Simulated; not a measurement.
# Bi2In2Te4, r2SCAN: a self-consistent calculation at fixed positions

Program: an electronic-structure code (development build), plane waves with its own PAW datasets. The cell is a known structure type with other elements put in, at an estimated volume. It was generated, and needn't be a real material.

## Input

Lengths are in Å, energies in eV and positions fractional. Keys for the starting density, mixing and convergence are left out.

```yaml
crystal:
  lattice:
    - [-4.28911, 4.28911, 3.626101]
    - [4.28911, -4.28911, 3.626101]
    - [4.28911, 4.28911, -3.626101]
  atoms:
    - { symbol: Bi, position: [0.25, 0.25, 0.0] }
    - { symbol: Bi, position: [0.75, 0.75, 0.0] }
    - { symbol: In, position: [0.75, 0.25, 0.5] }
    - { symbol: In, position: [0.25, 0.75, 0.5] }
    - { symbol: Te, position: [0.6813, 0.1813, 0.8626] }
    - { symbol: Te, position: [0.1813, 0.3187, 0.5] }
    - { symbol: Te, position: [0.3187, 0.8187, 0.1374] }
    - { symbol: Te, position: [0.8187, 0.6813, 0.5] }
kpoints:
  mp_grid: { grid: [3, 3, 3], shift: [0.0, 0.0, 0.0] }
magnetization:
  spin_polarized: false
scf:
  occupations: { method: cold, width: 0.0198 }
  lower_state_search: "off"
hamiltonian:
  pseudopotentials: { kind: paw }
  xc: r2scan
basis:
  ecutwfc: 500
```

## Result

- Free energy: -64025.5637 eV per cell, -8003.1955 eV per atom (its zero depends on the PAW datasets)
- Energy extrapolated to zero smearing: -64025.5640 eV per cell
- Valence electrons: 120
- k-points at the start of the run: 6
- Spin: not polarised

Electrons near each atom are the smooth valence density's integral over a sphere (radii in Å: Bi 1.40, In 1.40, Te 1.40). The spheres may overlap, only waves up to 11 Å⁻¹ are summed, and the values aren't ionic charges.

| Atom | Electrons |
|---|---|
| Bi 1 | 12.60 |
| Bi 2 | 12.60 |
| In 3 | 11.43 |
| In 4 | 11.43 |
| Te 5 | 14.06 |
| Te 6 | 14.06 |
| Te 7 | 14.06 |
| Te 8 | 14.06 |

Long-wave Fourier components of the smooth valence density, as its integral over the cell times exp(-iG·r), in electrons:

| h k l | d, Å | Re | Im |
|---|---|---|---|
| 0 0 1 | 6.066 | -6.77 | 0.00 |
| 1 -1 0 | 6.066 | -6.77 | 0.00 |
| 1 -1 1 | 4.289 | 9.14 | 0.00 |
| 1 -1 -1 | 4.289 | 9.14 | 0.00 |
| 1 1 -1 | 3.626 | 7.57 | 0.00 |
| 0 1 1 | 3.391 | 28.6 | 0.00 |
| 0 1 -2 | 3.391 | -28.6 | 0.00 |
| 1 0 1 | 3.391 | -28.6 | 0.00 |
| 1 0 -2 | 3.391 | 28.6 | 0.00 |
| 1 -2 0 | 3.391 | -28.6 | 0.00 |
| 1 -2 1 | 3.391 | 28.6 | 0.00 |
| 2 -1 0 | 3.391 | 28.6 | 0.00 |
| 2 -1 -1 | 3.391 | -28.6 | 0.00 |
| 0 2 -1 | 3.112 | -7.45 | 0.00 |

This state isn't known to be the ground state.
